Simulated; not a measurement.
# In2Sm2Ag4, PBE: a self-consistent calculation at fixed positions

Program: an electronic-structure code (development build), plane waves with its own PAW datasets. The cell is disordered. It was generated, and needn't be a real material.

## Input

Lengths are in Å, energies in eV and positions fractional. Keys for the starting density, mixing and convergence are left out.

```yaml
crystal:
  lattice:
    - [6.117264, 0.579974, 0.161557]
    - [-0.124631, 5.26496, -0.542824]
    - [0.507926, -1.817929, 6.0916]
  atoms:
    - { symbol: In, position: [0.642632, 0.938835, 0.271776] }
    - { symbol: In, position: [0.973802, 0.584766, 0.000383] }
    - { symbol: Sm, position: [0.197586, 0.025559, 0.907464] }
    - { symbol: Sm, position: [0.425976, 0.517199, 0.419033] }
    - { symbol: Ag, position: [0.205741, 0.020474, 0.400476] }
    - { symbol: Ag, position: [0.694221, 0.892356, 0.828863] }
    - { symbol: Ag, position: [0.537459, 0.424752, 0.921188] }
    - { symbol: Ag, position: [0.84371, 0.359991, 0.570464] }
kpoints:
  mp_grid: { grid: [3, 4, 3], shift: [0.0, 0.0, 0.0] }
magnetization:
  spin_polarized: false
scf:
  occupations: { method: fermi_dirac }
  lower_state_search: "off"
hamiltonian:
  pseudopotentials: { kind: paw }
  xc: pbe
basis:
  ecutwfc: 420
```

## Result

- Free energy: -58036.8816 eV per cell, -7254.6102 eV per atom (its zero depends on the PAW datasets)
- Energy extrapolated to zero smearing: -58036.0380 eV per cell
- Valence electrons: 134
- k-points at the start of the run: 19
- Spin: not polarised

Electrons near each atom are the smooth valence density's integral over a sphere (radii in Å: In 1.40, Sm 1.40, Ag 1.40). The spheres may overlap, only waves up to 11 Å⁻¹ are summed, and the values aren't ionic charges.

| Atom | Electrons |
|---|---|
| In 1 | 11.66 |
| In 2 | 11.62 |
| Sm 3 | 13.75 |
| Sm 4 | 13.77 |
| Ag 5 | 18.17 |
| Ag 6 | 18.15 |
| Ag 7 | 18.13 |
| Ag 8 | 18.17 |

Long-wave Fourier components of the smooth valence density, as its integral over the cell times exp(-iG·r), in electrons:

| h k l | d, Å | Re | Im |
|---|---|---|---|
| 1 0 0 | 6.094 | -11.9 | 9.72 |
| 0 0 1 | 5.853 | 2.94 | 10.1 |
| 0 1 0 | 4.863 | 4.49 | -3.31 |
| 0 1 -1 | 4.765 | -4.17 | 19.4 |
| 1 0 1 | 4.480 | -22.2 | 9.00 |
| 1 1 0 | 4.013 | 3.41 | -16.8 |
| 1 0 -1 | 4.003 | 12.6 | 4.11 |
| 1 1 -1 | 3.776 | -14.5 | 21.4 |
| 1 -1 1 | 3.732 | 11.6 | -8.30 |
| 1 -1 0 | 3.619 | 10.8 | -11.0 |
| 0 1 1 | 3.179 | 2.36 | 5.04 |
| 0 1 -2 | 3.099 | -19.5 | -33.3 |
| 2 0 0 | 3.047 | -10.2 | -12.2 |
| 1 1 1 | 2.982 | -10.5 | 19.2 |

This state isn't known to be the ground state.
